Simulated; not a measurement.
# Li4V4O12, PBE: a self-consistent calculation at fixed positions

Program: an electronic-structure code (development build), plane waves with its own PAW datasets. The cell is a known structure type with other elements put in, at an estimated volume. It was generated, and needn't be a real material.

## Input

Lengths are in Å, energies in eV and positions fractional. Keys for the starting density, mixing and convergence are left out.

```yaml
crystal:
  lattice:
    - [5.13127735, 8.88762337, 0.0]
    - [-2.56563867, 4.44381168, 0.0]
    - [-2.56563867, 1.48126755, 4.71121477]
  atoms:
    - { symbol: Li, position: [0.1895, 0.242, 0.137] }
    - { symbol: Li, position: [0.6895, 0.242, 0.137] }
    - { symbol: Li, position: [0.3105, 0.758, 0.863] }
    - { symbol: Li, position: [0.8105, 0.758, 0.863] }
    - { symbol: V, position: [0.07285, 0.7086, 0.4371] }
    - { symbol: V, position: [0.57285, 0.7086, 0.4371] }
    - { symbol: V, position: [0.42715, 0.2914, 0.5629] }
    - { symbol: V, position: [0.92715, 0.2914, 0.5629] }
    - { symbol: O, position: [0.273, 0.229, 0.714] }
    - { symbol: O, position: [0.773, 0.229, 0.714] }
    - { symbol: O, position: [0.1125, 0.832, 0.714] }
    - { symbol: O, position: [0.6125, 0.832, 0.714] }
    - { symbol: O, position: [0.4715, 0.511, 0.714] }
    - { symbol: O, position: [0.9715, 0.511, 0.714] }
    - { symbol: O, position: [0.227, 0.771, 0.286] }
    - { symbol: O, position: [0.727, 0.771, 0.286] }
    - { symbol: O, position: [0.3875, 0.168, 0.286] }
    - { symbol: O, position: [0.8875, 0.168, 0.286] }
    - { symbol: O, position: [0.0285, 0.489, 0.286] }
    - { symbol: O, position: [0.5285, 0.489, 0.286] }
kpoints:
  mp_grid: { grid: [2, 5, 4], shift: [0.5, 0.0, 0.5] }
magnetization:
  spin_polarized: true
scf:
  occupations: { method: gaussian, width: 0.0886 }
hamiltonian:
  pseudopotentials: { kind: paw }
  xc: pbe
total_charge: 1
basis:
  ecutwfc: 420
```

## Result

- Free energy: -19296.3542 eV per cell, -964.8177 eV per atom (its zero depends on the PAW datasets)
- Energy extrapolated to zero smearing: -19296.3346 eV per cell
- Valence electrons: 135
- k-points at the start of the run: 20
- Spin: collinear
- Total spin moment of the cell: about 1.0 μB

Electrons near each atom are the smooth valence density's integral over a sphere (radii in Å: Li 1.40, V 1.40, O 0.95). The spheres may overlap, only waves up to 11 Å⁻¹ are summed, and the values aren't ionic charges. The spin moments are the program's own, from other spheres that don't overlap.

| Atom | Electrons | Spin moment, μB |
|---|---|---|
| Li 1 | 3.18 | 0.00 |
| Li 2 | 3.18 | 0.00 |
| Li 3 | 3.18 | 0.00 |
| Li 4 | 3.18 | 0.00 |
| V 5 | 13.09 | -0.04 |
| V 6 | 13.09 | -0.04 |
| V 7 | 13.09 | -0.04 |
| V 8 | 13.09 | -0.04 |
| O 9 | 5.60 | 0.09 |
| O 10 | 5.60 | 0.09 |
| O 11 | 5.60 | 0.09 |
| O 12 | 5.60 | 0.09 |
| O 13 | 5.60 | 0.09 |
| O 14 | 5.60 | 0.09 |
| O 15 | 5.60 | 0.09 |
| O 16 | 5.60 | 0.09 |
| O 17 | 5.60 | 0.09 |
| O 18 | 5.60 | 0.09 |
| O 19 | 5.60 | 0.09 |
| O 20 | 5.60 | 0.09 |

Long-wave Fourier components of the smooth valence density, as its integral over the cell times exp(-iG·r), in electrons:

| h k l | d, Å | Re | Im |
|---|---|---|---|
| 0 0 1 | 4.711 | -46.5 | 0.00 |
| 2 0 0 | 4.239 | 20.4 | 0.00 |
| 0 1 1 | 4.239 | 20.4 | 0.00 |
| 2 1 0 | 4.239 | 20.4 | 0.00 |
| 2 0 -1 | 3.762 | -16.6 | 0.00 |
| 0 1 0 | 3.762 | -16.6 | 0.00 |
| 2 1 1 | 3.762 | -16.6 | 0.00 |
| 2 1 -1 | 2.766 | -28.4 | 0.00 |
| 2 0 1 | 2.766 | -28.4 | 0.00 |
| 0 1 2 | 2.766 | -28.4 | 0.00 |
| 2 -1 -1 | 2.566 | 12.8 | 0.00 |
| 4 1 0 | 2.566 | 12.8 | 0.00 |
| 2 2 1 | 2.566 | 12.8 | 0.00 |
| 2 0 -2 | 2.385 | 2.16 | 0.00 |

This state isn't known to be the ground state.
